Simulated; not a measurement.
# CsIO3, PBE: a self-consistent calculation at fixed positions

Program: an electronic-structure code (development build), plane waves with its own PAW datasets. The cell matches entry 4002889 of the Crystallography Open Database, at 1.008 times its volume per atom.

## Input

Lengths are in Å, energies in eV and positions fractional. Keys for the starting density, mixing and convergence are left out.

```yaml
crystal:
  lattice:
    - [3.311242, 1.911748, 2.702764]
    - [-3.311242, 1.911748, 2.702764]
    - [0.0, -3.823496, 2.702764]
  atoms:
    - { symbol: Cs, position: [0.3119, 0.3119, 0.3119] }
    - { symbol: I, position: [0.8033, 0.8033, 0.8033] }
    - { symbol: O, position: [0.8117, 0.3986, 0.8117] }
    - { symbol: O, position: [0.8117, 0.8117, 0.3986] }
    - { symbol: O, position: [0.3986, 0.8117, 0.8117] }
kpoints:
  mp_grid: { grid: [4, 4, 4], shift: [0.0, 0.0, 0.0] }
magnetization:
  spin_polarized: false
scf:
  occupations: { method: cold, width: 0.054 }
  lower_state_search: "off"
hamiltonian:
  pseudopotentials: { kind: paw }
  xc: pbe
basis:
  ecutwfc: 420
```

## Result

- Free energy: -14882.8307 eV per cell, -2976.5661 eV per atom (its zero depends on the PAW datasets)
- Energy extrapolated to zero smearing: -14882.8307 eV per cell
- Valence electrons: 44
- k-points at the start of the run: 13
- Spin: not polarised

Electrons near each atom are the smooth valence density's integral over a sphere (radii in Å: Cs 1.40, I 1.40, O 0.95). The spheres may overlap, only waves up to 11 Å⁻¹ are summed, and the values aren't ionic charges.

| Atom | Electrons |
|---|---|
| Cs 1 | 6.71 |
| I 2 | 15.53 |
| O 3 | 5.63 |
| O 4 | 5.63 |
| O 5 | 5.63 |

Long-wave Fourier components of the smooth valence density, as the integral over the cell of the density times exp(-iG·r), in electrons:

| h k l | d, Å | Re | Im |
|---|---|---|---|
| 0 0 1 | 4.682 | 1.88 | 13.9 |
| 0 1 0 | 4.682 | 1.88 | 13.9 |
| 1 0 0 | 4.682 | 1.88 | 13.9 |
| 0 1 -1 | 3.311 | 10.8 | 0.00 |
| 1 0 -1 | 3.311 | 10.8 | 0.00 |
| 1 -1 0 | 3.311 | 10.8 | 0.00 |
| 0 1 1 | 3.311 | -11.9 | 3.17 |
| 1 0 1 | 3.311 | -11.9 | 3.17 |
| 1 1 0 | 3.311 | -11.9 | 3.17 |
| 1 -1 1 | 2.704 | -3.93 | -2.65 |
| 1 1 -1 | 2.704 | -3.93 | -2.65 |
| 1 -1 -1 | 2.704 | -3.93 | 2.65 |
| 1 1 1 | 2.703 | 6.89 | -5.64 |
| 0 0 2 | 2.341 | -11.1 | 14.6 |

This state isn't known to be the ground state.
